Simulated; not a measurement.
# Sn2Ni2Ru2, PBEsol: a self-consistent calculation at fixed positions

Program: an electronic-structure code (development build), plane waves with its own PAW datasets. The cell is a known structure type with other elements put in, at an estimated volume. It was generated, and needn't be a real material.

## Input

Lengths are in Å, energies in eV and positions fractional. Keys for the starting density, mixing and convergence are left out.

```yaml
crystal:
  lattice:
    - [2.122077, 3.675541, 0.0]
    - [-2.122077, 3.675541, 0.0]
    - [0.0, 0.0, 5.364941]
  atoms:
    - { symbol: Sn, position: [0.3333, 0.3334, 0.25] }
    - { symbol: Sn, position: [0.6666, 0.6667, 0.75] }
    - { symbol: Ni, position: [0.3333, 0.3334, 0.75] }
    - { symbol: Ni, position: [0.6666, 0.6667, 0.25] }
    - { symbol: Ru, position: [0.0, 0.0, 0.0] }
    - { symbol: Ru, position: [0.0, 0.0, 0.5] }
kpoints:
  mp_grid: { grid: [5, 5, 4], shift: [0.0, 0.0, 0.0] }
magnetization:
  spin_polarized: false
scf:
  occupations: { method: methfessel_paxton, width: 0.105 }
  lower_state_search: "off"
hamiltonian:
  pseudopotentials: { kind: paw }
  xc: pbesol
basis:
  ecutwfc: 420
```

## Result

- Free energy: -35142.7572 eV per cell, -5857.1262 eV per atom (its zero depends on the PAW datasets)
- Energy extrapolated to zero smearing: -35142.7563 eV per cell
- Valence electrons: 96
- k-points at the start of the run: 27
- Spin: not polarised

Electrons near each atom are the smooth valence density's integral over a sphere (radii in Å: Sn 1.40, Ni 1.38, Ru 1.40). The spheres may overlap, only waves up to 11 Å⁻¹ are summed, and the values aren't ionic charges.

| Atom | Electrons |
|---|---|
| Sn 1 | 12.71 |
| Sn 2 | 12.71 |
| Ni 3 | 18.06 |
| Ni 4 | 18.06 |
| Ru 5 | 15.24 |
| Ru 6 | 15.24 |

Long-wave Fourier components of the smooth valence density, as its integral over the cell times exp(-iG·r), in electrons:

| h k l | d, Å | Re | Im |
|---|---|---|---|
| 0 1 0 | 3.675 | -1.71 | 0.01 |
| 1 0 0 | 3.675 | -1.71 | -0.01 |
| 1 1 0 | 3.675 | -1.69 | 0.00 |
| 0 1 1 | 3.032 | 9.50 | 0.00 |
| 0 1 -1 | 3.032 | -9.50 | 0.00 |
| 1 0 1 | 3.032 | 9.50 | 0.00 |
| 1 0 -1 | 3.032 | -9.50 | 0.00 |
| 1 1 1 | 3.032 | -9.50 | 0.00 |
| 1 1 -1 | 3.032 | 9.50 | 0.00 |
| 0 0 2 | 2.683 | -23.2 | 0.00 |
| 0 1 2 | 2.167 | 30.0 | -0.01 |
| 0 1 -2 | 2.167 | 30.0 | -0.01 |
| 1 0 2 | 2.167 | 30.0 | 0.01 |
| 1 0 -2 | 2.167 | 30.0 | 0.01 |

This state isn't known to be the ground state.
